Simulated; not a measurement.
# Ti2S6Ba2, PBE: a self-consistent calculation at fixed positions

Program: an electronic-structure code (development build), plane waves with its own PAW datasets. The cell is strained, with displaced atoms. It was generated, and needn't be a real material.

## Input

Lengths are in Å, energies in eV and positions fractional. Keys for the starting density, mixing and convergence are left out.

```yaml
crystal:
  lattice:
    - [6.593671, 0.024554, -0.024391]
    - [-3.275571, 5.614276, -0.057383]
    - [-0.020932, -0.06895, 5.670927]
  atoms:
    - { symbol: Ti, position: [0.996718, 0.010569, 0.010276] }
    - { symbol: Ti, position: [0.009868, 0.012088, 0.513195] }
    - { symbol: S, position: [0.173296, 0.333743, 0.235601] }
    - { symbol: S, position: [0.823463, 0.169576, 0.73918] }
    - { symbol: S, position: [0.646467, 0.81725, 0.250519] }
    - { symbol: S, position: [0.828442, 0.686781, 0.726722] }
    - { symbol: S, position: [0.184809, 0.82623, 0.262849] }
    - { symbol: S, position: [0.349839, 0.170162, 0.752666] }
    - { symbol: Ba, position: [0.350953, 0.69007, 0.773956] }
    - { symbol: Ba, position: [0.664055, 0.341888, 0.246411] }
kpoints:
  mp_grid: { grid: [3, 3, 3], shift: [0.0, 0.5, 0.5] }
magnetization:
  spin_polarized: false
scf:
  occupations: { method: cold, width: 0.029 }
  lower_state_search: "off"
hamiltonian:
  pseudopotentials: { kind: paw }
  xc: pbe
basis:
  ecutwfc: 420
```

## Result

- Free energy: -22326.7656 eV per cell, -2232.6766 eV per atom (its zero depends on the PAW datasets)
- Energy extrapolated to zero smearing: -22326.7656 eV per cell
- Valence electrons: 80
- k-points at the start of the run: 14
- Spin: not polarised

Electrons near each atom are the smooth valence density's integral over a sphere (radii in Å: Ti 1.40, S 1.32, Ba 1.40). The spheres may overlap, only waves up to 11 Å⁻¹ are summed, and the values aren't ionic charges.

| Atom | Electrons |
|---|---|
| Ti 1 | 11.27 |
| Ti 2 | 11.37 |
| S 3 | 5.49 |
| S 4 | 5.44 |
| S 5 | 5.38 |
| S 6 | 5.50 |
| S 7 | 5.36 |
| S 8 | 5.41 |
| Ba 9 | 7.36 |
| Ba 10 | 7.35 |

Long-wave Fourier components of the smooth valence density, as the integral over the cell of the density times exp(-iG·r), in electrons:

| h k l | d, Å | Re | Im |
|---|---|---|---|
| 1 0 0 | 5.707 | 15.3 | -0.26 |
| 1 -1 0 | 5.670 | 17.6 | 1.07 |
| 0 0 1 | 5.670 | 0.32 | 0.08 |
| 0 1 0 | 5.625 | 18.4 | -0.23 |
| 1 0 -1 | 4.060 | -2.08 | -0.70 |
| 0 1 -1 | 4.043 | 1.78 | -2.16 |
| 1 -1 1 | 4.021 | -2.41 | 2.03 |
| 1 -1 -1 | 3.997 | 1.82 | 1.78 |
| 1 0 1 | 3.985 | 0.24 | -0.56 |
| 0 1 1 | 3.945 | -2.77 | 1.64 |
| 2 -1 0 | 3.297 | 17.3 | 1.35 |
| 1 1 0 | 3.270 | 17.0 | -2.56 |
| 1 -2 0 | 3.249 | 17.0 | 2.27 |
| 1 1 -1 | 2.864 | 0.87 | 0.47 |

This state isn't known to be the ground state.
